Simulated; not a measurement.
# SnIr2, PBE: a self-consistent calculation at fixed positions

Program: an electronic-structure code (development build), plane waves with its own PAW datasets. The cell is a known structure type with other elements put in, then strained and with its atoms displaced. It was generated, and needn't be a real material.

## Input

Lengths are in Å, energies in eV and positions fractional. Keys for the starting density, mixing and convergence are left out.

```yaml
crystal:
  lattice:
    - [7.8e-05, 3.26481, 3.26483]
    - [3.264896, 6.1e-05, 3.264848]
    - [3.264915, 3.264847, 4.2e-05]
  atoms:
    - { symbol: Sn, position: [0.990957, 0.999817, 0.010445] }
    - { symbol: Ir, position: [0.254178, 0.248004, 0.245093] }
    - { symbol: Ir, position: [0.742375, 0.76353, 0.747503] }
kpoints:
  mp_grid: { grid: [5, 5, 5], shift: [0.0, 0.0, 0.0] }
magnetization:
  spin_polarized: false
scf:
  occupations: { method: fermi_dirac }
  lower_state_search: "off"
hamiltonian:
  pseudopotentials: { kind: paw }
  xc: pbe
basis:
  ecutwfc: 420
```

## Result

- Free energy: -29892.6959 eV per cell, -9964.2320 eV per atom (its zero depends on the PAW datasets)
- Energy extrapolated to zero smearing: -29892.6440 eV per cell
- Valence electrons: 48
- k-points at the start of the run: 63
- Spin: not polarised

Electrons near each atom are the smooth valence density's integral over a sphere (radii in Å: Sn 1.40, Ir 1.40). The spheres may overlap, only waves up to 11 Å⁻¹ are summed, and the values aren't ionic charges.

| Atom | Electrons |
|---|---|
| Sn 1 | 12.29 |
| Ir 2 | 15.61 |
| Ir 3 | 15.61 |

Long-wave Fourier components of the smooth valence density, as its integral over the cell times exp(-iG·r), in electrons:

| h k l | d, Å | Re | Im |
|---|---|---|---|
| 1 1 1 | 3.770 | 9.10 | -0.07 |
| 0 0 1 | 3.770 | 9.72 | -0.62 |
| 0 1 0 | 3.770 | 10.7 | -0.03 |
| 1 0 0 | 3.770 | 8.66 | 0.54 |
| 0 1 1 | 3.265 | -12.7 | -0.29 |
| 1 1 0 | 3.265 | -12.7 | 1.06 |
| 1 0 1 | 3.265 | -12.7 | -0.81 |
| 1 1 2 | 2.309 | 20.7 | -0.15 |
| 1 2 1 | 2.309 | 20.6 | -0.59 |
| 2 1 1 | 2.309 | 20.7 | 0.43 |
| 1 0 -1 | 2.309 | 20.6 | 0.58 |
| 0 1 -1 | 2.309 | 20.6 | -0.44 |
| 1 -1 0 | 2.309 | 20.6 | 1.02 |
| 1 2 2 | 1.969 | 5.85 | -0.39 |

This state isn't known to be the ground state.
